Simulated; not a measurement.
# O6V4, HSE06: a self-consistent calculation at fixed positions

Program: an electronic-structure code (development build), plane waves with its own PAW datasets. The cell is strained, with displaced atoms. It was generated, and needn't be a real material.

## Input

Lengths are in Å, energies in eV and positions fractional. Keys for the starting density, mixing and convergence are left out.

```yaml
crystal:
  lattice:
    - [4.41199558, 2.65181458, -0.06426724]
    - [4.35296736, -2.55032665, -0.10474054]
    - [5.76965167, 0.02814825, -4.78521283]
  atoms:
    - { symbol: O, position: [0.21237441, 0.52135235, 0.23221403] }
    - { symbol: O, position: [0.4975255, 0.79524756, 0.26284155] }
    - { symbol: O, position: [0.79431338, 0.50532635, 0.75727415] }
    - { symbol: O, position: [0.49203962, 0.18552191, 0.75924381] }
    - { symbol: O, position: [0.20491514, 0.81144923, 0.74106762] }
    - { symbol: O, position: [0.82051798, 0.18823815, 0.25414221] }
    - { symbol: V, position: [0.76763983, 0.75799321, 0.95736253] }
    - { symbol: V, position: [0.23069904, 0.2080796, 0.55733412] }
    - { symbol: V, position: [0.22161816, 0.233847, 0.04125832] }
    - { symbol: V, position: [0.77436558, 0.77922091, 0.45960813] }
kpoints:
  mp_grid: { grid: [3, 3, 2], shift: [0, 0, 0] }
magnetization:
  spin_polarized: false
scf:
  occupations: { method: gaussian, width: 0.2661 }
hamiltonian:
  pseudopotentials: { kind: paw }
  xc: hse06
basis:
  ecutwfc: 420
```

## Result

The hybrid ran on the mesh above. Its free energy and density were then corrected to a 5×5×4 mesh, by adding the change that a PBE run showed between the two meshes.

- Free energy: -15043.2971 eV per cell, -1504.3297 eV per atom (its zero depends on the PAW datasets)
- Valence electrons: 88
- k-points at the start of the run: 10
- Spin: not polarised

Electrons near each atom are the smooth valence density's integral over a sphere (radii in Å: O 0.95, V 1.40). The spheres may overlap, only waves up to 11 Å⁻¹ are summed, and the values aren't ionic charges.

| Atom | Electrons |
|---|---|
| O 1 | 5.67 |
| O 2 | 5.67 |
| O 3 | 5.75 |
| O 4 | 5.76 |
| O 5 | 6.29 |
| O 6 | 6.35 |
| V 7 | 13.45 |
| V 8 | 14.27 |
| V 9 | 14.33 |
| V 10 | 14.38 |

Long-wave Fourier components of the smooth valence density, as its integral over the cell times exp(-iG·r), in electrons:

| h k l | d, Å | Re | Im |
|---|---|---|---|
| 0 0 1 | 4.673 | 0.58 | 1.12 |
| 1 0 1 | 4.285 | 0.76 | -1.04 |
| 0 1 1 | 4.242 | -2.12 | -0.29 |
| 1 1 1 | 4.178 | 0.13 | -2.77 |
| 1 0 0 | 3.819 | 1.49 | -0.67 |
| 1 1 2 | 3.722 | -38.7 | 0.45 |
| 0 1 0 | 3.717 | 2.87 | 1.22 |
| 0 1 2 | 2.770 | -9.88 | 0.18 |
| 1 0 2 | 2.753 | -11.5 | -0.20 |
| 1 1 0 | 2.732 | -25.7 | -2.03 |
| 1 -1 0 | 2.600 | 18.6 | -0.32 |
| 2 1 2 | 2.572 | -9.17 | 0.93 |
| 1 2 2 | 2.523 | -7.45 | 0.72 |
| 1 0 -1 | 2.396 | -0.22 | 0.28 |

This state isn't known to be the ground state.
